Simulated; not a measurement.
# P2Tl2O8, PBE: a self-consistent calculation at fixed positions

Program: an electronic-structure code (development build), plane waves with its own PAW datasets. The cell is a slab in vacuum. It was generated, and needn't be a real material.

## Input

Lengths are in Å, energies in eV and positions fractional. Keys for the starting density, mixing and convergence are left out.

```yaml
crystal:
  lattice:
    - [4.764371, 0.0, 0.0]
    - [-0.066097, -6.854393, 0.0]
    - [0.0, 0.0, 14.76407]
  atoms:
    - { symbol: P, position: [0.298354, 0.751103, 0.0454] }
    - { symbol: P, position: [0.351699, 0.261346, 0.256684] }
    - { symbol: Tl, position: [0.840759, 0.001727, 0.158934] }
    - { symbol: Tl, position: [0.80036, 0.478814, 0.152448] }
    - { symbol: O, position: [0.634189, 0.741419, 0.07766] }
    - { symbol: O, position: [0.029972, 0.266864, 0.226555] }
    - { symbol: O, position: [0.719514, 0.22463, 0.047275] }
    - { symbol: O, position: [0.947551, 0.728234, 0.244616] }
    - { symbol: O, position: [0.147146, 0.916591, 0.079593] }
    - { symbol: O, position: [0.490439, 0.427422, 0.229177] }
    - { symbol: O, position: [0.514433, 0.07798, 0.217359] }
    - { symbol: O, position: [0.153301, 0.578772, 0.082606] }
kpoints:
  mp_grid: { grid: [4, 3, 1], shift: [0.0, 0.5, 0.0] }
magnetization:
  spin_polarized: false
scf:
  occupations: { method: fermi_dirac }
  lower_state_search: "off"
hamiltonian:
  pseudopotentials: { kind: paw }
  xc: pbe
basis:
  ecutwfc: 420
```

## Result

- Free energy: -28924.2311 eV per cell, -2410.3526 eV per atom (its zero depends on the PAW datasets)
- Energy extrapolated to zero smearing: -28924.1348 eV per cell
- Valence electrons: 84
- k-points at the start of the run: 7
- Spin: not polarised

Electrons near each atom are the smooth valence density's integral over a sphere (radii in Å: P 1.39, Tl 1.40, O 0.95). The spheres may overlap, only waves up to 11 Å⁻¹ are summed, and the values aren't ionic charges.

| Atom | Electrons |
|---|---|
| P 1 | 8.52 |
| P 2 | 8.65 |
| Tl 3 | 11.76 |
| Tl 4 | 11.67 |
| O 5 | 5.72 |
| O 6 | 5.85 |
| O 7 | 5.35 |
| O 8 | 5.39 |
| O 9 | 6.02 |
| O 10 | 6.16 |
| O 11 | 5.92 |
| O 12 | 5.95 |

Long-wave Fourier components of the smooth valence density, as its integral over the cell times exp(-iG·r), in electrons:

| h k l | d, Å | Re | Im |
|---|---|---|---|
| 0 0 1 | 14.764 | 42.7 | -60.7 |
| 0 0 2 | 7.382 | -17.1 | -46.4 |
| 0 1 0 | 6.854 | -1.10 | -1.14 |
| 0 1 1 | 6.217 | -4.47 | 6.95 |
| 0 1 -1 | 6.217 | 5.52 | 4.06 |
| 0 1 2 | 5.023 | 5.51 | 11.6 |
| 0 1 -2 | 5.023 | -2.03 | 12.2 |
| 0 0 3 | 4.921 | -20.1 | -4.00 |
| 1 0 0 | 4.764 | 6.92 | 13.5 |
| 1 0 1 | 4.534 | 15.1 | 2.32 |
| 1 0 -1 | 4.534 | -6.72 | 13.4 |
| 1 0 2 | 4.003 | 10.5 | -11.4 |
| 1 0 -2 | 4.003 | -13.7 | 2.01 |
| 0 1 3 | 3.998 | 13.7 | 2.82 |

This state isn't known to be the ground state.
